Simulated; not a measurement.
# N2Nb2Cr2, PBEsol: a self-consistent calculation at fixed positions

Program: an electronic-structure code (development build), plane waves with its own PAW datasets. The cell is strained, with displaced atoms. It was generated, and needn't be a real material.

## Input

Lengths are in Å, energies in eV and positions fractional. Keys for the starting density, mixing and convergence are left out.

```yaml
crystal:
  lattice:
    - [3.090139, -0.069933, 0.105022]
    - [-0.069933, 2.958349, 0.069706]
    - [0.255587, 0.169639, 7.506727]
  atoms:
    - { symbol: "N", position: [0.01142, 0.50522, 0.35247] }
    - { symbol: "N", position: [0.473123, 0.964805, 0.650682] }
    - { symbol: Nb, position: [0.992212, 0.513267, 0.676202] }
    - { symbol: Nb, position: [0.526606, 0.991699, 0.32133] }
    - { symbol: Cr, position: [0.107297, 0.49534, 0.057224] }
    - { symbol: Cr, position: [0.533065, 0.019334, 0.89561] }
kpoints:
  mp_grid: { grid: [6, 6, 3], shift: [0.0, 0.5, 0.5] }
magnetization:
  spin_polarized: false
scf:
  occupations: { method: cold, width: 0.1753 }
  lower_state_search: "off"
hamiltonian:
  pseudopotentials: { kind: paw }
  xc: pbesol
basis:
  ecutwfc: 420
```

## Result

- Free energy: -16450.1815 eV per cell, -2741.6969 eV per atom (its zero depends on the PAW datasets)
- Energy extrapolated to zero smearing: -16450.1823 eV per cell
- Valence electrons: 64
- k-points at the start of the run: 54
- Spin: not polarised

Electrons near each atom are the smooth valence density's integral over a sphere (radii in Å: N 1.02, Nb 1.40, Cr 1.40). The spheres may overlap, only waves up to 11 Å⁻¹ are summed, and the values aren't ionic charges.

| Atom | Electrons |
|---|---|
| N 1 | 5.03 |
| N 2 | 5.18 |
| Nb 3 | 11.96 |
| Nb 4 | 11.66 |
| Cr 5 | 13.81 |
| Cr 6 | 14.35 |

Long-wave Fourier components of the smooth valence density, as the integral over the cell of the density times exp(-iG·r), in electrons:

| h k l | d, Å | Re | Im |
|---|---|---|---|
| 0 0 1 | 7.487 | 6.87 | 3.35 |
| 0 0 2 | 3.744 | -1.77 | 3.19 |
| 1 0 0 | 3.082 | -1.76 | -3.33 |
| 0 1 0 | 2.954 | -0.13 | 0.35 |
| 1 0 1 | 2.922 | -2.88 | -5.60 |
| 0 1 1 | 2.794 | -1.23 | 0.43 |
| 1 0 -1 | 2.783 | 1.53 | -2.19 |
| 0 1 -1 | 2.703 | -1.01 | -4.40 |
| 0 0 3 | 2.496 | 16.6 | 0.41 |
| 1 0 2 | 2.465 | -2.80 | -18.6 |
| 0 1 2 | 2.375 | -2.70 | 14.3 |
| 1 0 -2 | 2.302 | 8.02 | 9.91 |
| 0 1 -2 | 2.266 | -5.23 | -15.5 |
| 1 -1 0 | 2.186 | -26.0 | 5.85 |

This state isn't known to be the ground state. Spin polarisation was switched off, and a magnetic state may lie much lower.
